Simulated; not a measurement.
# Mn2, PBE: a self-consistent calculation at fixed positions

Program: an electronic-structure code (development build), plane waves with its own PAW datasets. The system is an isolated atom, molecule or cluster in a periodic box.

## Input

Lengths are in Å, energies in eV and positions fractional. Keys for the starting density, mixing and convergence are left out.

```yaml
crystal:
  lattice:
    - [9.628584, 0.0, 0.0]
    - [0.0, 11.763383, 0.0]
    - [0.0, 0.0, 8.980454]
  atoms:
    - { symbol: Mn, position: [0.374393, 0.584904, 0.790736] }
    - { symbol: Mn, position: [0.284532, 0.858881, 0.987926] }
kpoints:
  mp_grid: { grid: [1, 1, 1], shift: [0.0, 0.0, 0.0] }
magnetization:
  spin_polarized: false
scf:
  occupations: { method: fermi_dirac }
  lower_state_search: "off"
hamiltonian:
  pseudopotentials: { kind: paw }
  xc: pbe
basis:
  ecutwfc: 420
```

## Result

- Free energy: -7782.4099 eV per cell, -3891.2050 eV per atom (its zero depends on the PAW datasets)
- Energy extrapolated to zero smearing: -7781.7348 eV per cell
- Valence electrons: 30
- k-points at the start of the run: 1
- Spin: not polarised

Electrons near each atom are the smooth valence density's integral over a sphere (radii in Å: Mn 1.40). The spheres may overlap, only waves up to 11 Å⁻¹ are summed, and the values aren't ionic charges.

| Atom | Electrons |
|---|---|
| Mn 1 | 13.69 |
| Mn 2 | 13.69 |

Long-wave Fourier components of the smooth valence density, as its integral over the cell times exp(-iG·r), in electrons:

| h k l | d, Å | Re | Im |
|---|---|---|---|
| 0 1 0 | 11.763 | -3.35 | 18.8 |
| 1 0 0 | 9.629 | -13.2 | -24.1 |
| 0 0 1 | 8.980 | 17.8 | 14.9 |
| 1 1 0 | 7.451 | 22.1 | -7.39 |
| 1 -1 0 | 7.451 | -9.12 | 7.31 |
| 0 1 1 | 7.138 | -2.09 | 1.76 |
| 0 1 -1 | 7.138 | 13.3 | 23.3 |
| 1 0 1 | 6.567 | 5.00 | -25.2 |
| 1 0 -1 | 6.567 | -15.8 | -6.24 |
| 0 2 0 | 5.882 | 3.54 | 1.30 |
| 1 1 1 | 5.734 | 9.12 | 3.57 |
| 1 1 -1 | 5.734 | 13.9 | -22.5 |
| 1 -1 1 | 5.734 | -22.9 | -0.45 |
| 1 -1 -1 | 5.734 | 0.95 | -4.72 |

This state isn't known to be the ground state.
